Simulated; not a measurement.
# BIrRu3, a composed functional: a self-consistent calculation at fixed positions

Program: an electronic-structure code (development build), plane waves with its own PAW datasets. The cell is a known structure type with other elements put in, at an estimated volume. It was generated, and needn't be a real material.

## Input

Lengths are in Å, energies in eV and positions fractional. Keys for the starting density, mixing and convergence are left out.

```yaml
crystal:
  lattice:
    - [3.875111, 0.0, 0.0]
    - [0.0, 3.875111, 0.0]
    - [0.0, 0.0, 3.875111]
  atoms:
    - { symbol: B, position: [0.5, 0.5, 0.5] }
    - { symbol: Ir, position: [0.0, 0.0, 0.0] }
    - { symbol: Ru, position: [0.0, 0.5, 0.5] }
    - { symbol: Ru, position: [0.5, 0.0, 0.5] }
    - { symbol: Ru, position: [0.5, 0.5, 0.0] }
kpoints:
  mp_grid: { grid: [5, 5, 5], shift: [0.5, 0.5, 0.5] }
magnetization:
  spin_polarized: false
scf:
  occupations: { method: fermi_dirac, width: 0.049 }
  lower_state_search: "off"
hamiltonian:
  pseudopotentials: { kind: paw }
  xc: { exchange: { rpw86: 0.66, b88: 0.34 }, correlation: lyp }
basis:
  ecutwfc: 420
```

## Result

- Free energy: -29869.2352 eV per cell, -5973.8470 eV per atom (its zero depends on the PAW datasets)
- Energy extrapolated to zero smearing: -29869.2131 eV per cell
- Valence electrons: 68
- k-points at the start of the run: 10
- Spin: not polarised

Electrons near each atom are the smooth valence density's integral over a sphere (radii in Å: B 1.15, Ir 1.40, Ru 1.40). The spheres may overlap, only waves up to 11 Å⁻¹ are summed, and the values aren't ionic charges.

| Atom | Electrons |
|---|---|
| B 1 | 4.63 |
| Ir 2 | 16.11 |
| Ru 3 | 15.87 |
| Ru 4 | 15.87 |
| Ru 5 | 15.87 |

Long-wave Fourier components of the smooth valence density, as its integral over the cell times exp(-iG·r), in electrons:

| h k l | d, Å | Re | Im |
|---|---|---|---|
| 0 0 1 | 3.875 | -1.43 | 0.00 |
| 0 1 0 | 3.875 | -1.43 | 0.00 |
| 1 0 0 | 3.875 | -1.43 | 0.00 |
| 0 1 1 | 2.740 | 1.46 | 0.00 |
| 0 1 -1 | 2.740 | 1.46 | 0.00 |
| 1 0 1 | 2.740 | 1.46 | 0.00 |
| 1 0 -1 | 2.740 | 1.46 | 0.00 |
| 1 1 0 | 2.740 | 1.46 | 0.00 |
| 1 -1 0 | 2.740 | 1.46 | 0.00 |
| 1 1 1 | 2.237 | 26.6 | 0.00 |
| 1 1 -1 | 2.237 | 26.6 | 0.00 |
| 1 -1 1 | 2.237 | 26.6 | 0.00 |
| 1 -1 -1 | 2.237 | 26.6 | 0.00 |
| 0 0 2 | 1.938 | 22.3 | 0.00 |

This state isn't known to be the ground state.
